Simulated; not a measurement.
# ReHg2C6, a composed functional: a self-consistent calculation at fixed positions

Program: an electronic-structure code (development build), plane waves with its own PAW datasets. The cell is a known structure type with other elements put in, at an estimated volume. It was generated, and needn't be a real material.

## Input

Lengths are in Å, energies in eV and positions fractional. Keys for the starting density, mixing and convergence are left out.

```yaml
crystal:
  lattice:
    - [3.13920514, 5.43725931, 0.0]
    - [-3.13920514, 5.43725931, 0.0]
    - [0.0, 0.0, 4.88494731]
  atoms:
    - { symbol: Re, position: [0.0, 0.0, 0.0] }
    - { symbol: Hg, position: [0.6667, 0.6666, 0.703] }
    - { symbol: Hg, position: [0.3333, 0.3334, 0.297] }
    - { symbol: C, position: [0.3126, 0.8437, 0.2324] }
    - { symbol: C, position: [0.8437, 0.3126, 0.2324] }
    - { symbol: C, position: [0.8437, 0.8437, 0.2324] }
    - { symbol: C, position: [0.1563, 0.1563, 0.7676] }
    - { symbol: C, position: [0.1563, 0.6874, 0.7676] }
    - { symbol: C, position: [0.6874, 0.1563, 0.7676] }
kpoints:
  mp_grid: { grid: [4, 4, 4], shift: [0.0, 0.0, 0.0] }
magnetization:
  spin_polarized: false
scf:
  occupations: { method: fermi_dirac }
  lower_state_search: "off"
hamiltonian:
  pseudopotentials: { kind: paw }
  xc: { exchange: slater, correlation: pbe }
basis:
  ecutwfc: 420
```

## Result

- Free energy: -38770.1685 eV per cell, -4307.7965 eV per atom (its zero depends on the PAW datasets)
- Energy extrapolated to zero smearing: -38770.0326 eV per cell
- Valence electrons: 79
- k-points at the start of the run: 24
- Spin: not polarised

Electrons near each atom are the smooth valence density's integral over a sphere (radii in Å: Re 1.40, Hg 1.40, C 1.06). The spheres may overlap, only waves up to 11 Å⁻¹ are summed, and the values aren't ionic charges.

| Atom | Electrons |
|---|---|
| Re 1 | 14.42 |
| Hg 2 | 18.28 |
| Hg 3 | 18.28 |
| C 4 | 3.12 |
| C 5 | 3.12 |
| C 6 | 3.12 |
| C 7 | 3.12 |
| C 8 | 3.12 |
| C 9 | 3.12 |

Long-wave Fourier components of the smooth valence density, as its integral over the cell times exp(-iG·r), in electrons:

| h k l | d, Å | Re | Im |
|---|---|---|---|
| 0 1 0 | 5.437 | -0.14 | 0.00 |
| 1 1 0 | 5.437 | -0.13 | 0.00 |
| 1 0 0 | 5.437 | -0.13 | 0.00 |
| 0 0 1 | 4.885 | 4.08 | 0.00 |
| 0 1 1 | 3.634 | -5.48 | 0.00 |
| 0 1 -1 | 3.634 | 34.1 | 0.00 |
| 1 0 1 | 3.634 | -5.49 | 0.00 |
| 1 0 -1 | 3.634 | 34.1 | 0.00 |
| 1 1 1 | 3.634 | 34.1 | 0.00 |
| 1 1 -1 | 3.634 | -5.49 | 0.00 |
| 1 2 0 | 3.139 | 30.2 | 0.00 |
| 1 -1 0 | 3.139 | 30.2 | 0.00 |
| 2 1 0 | 3.139 | 30.2 | 0.00 |
| 0 2 0 | 2.719 | -9.52 | 0.00 |

This state isn't known to be the ground state.
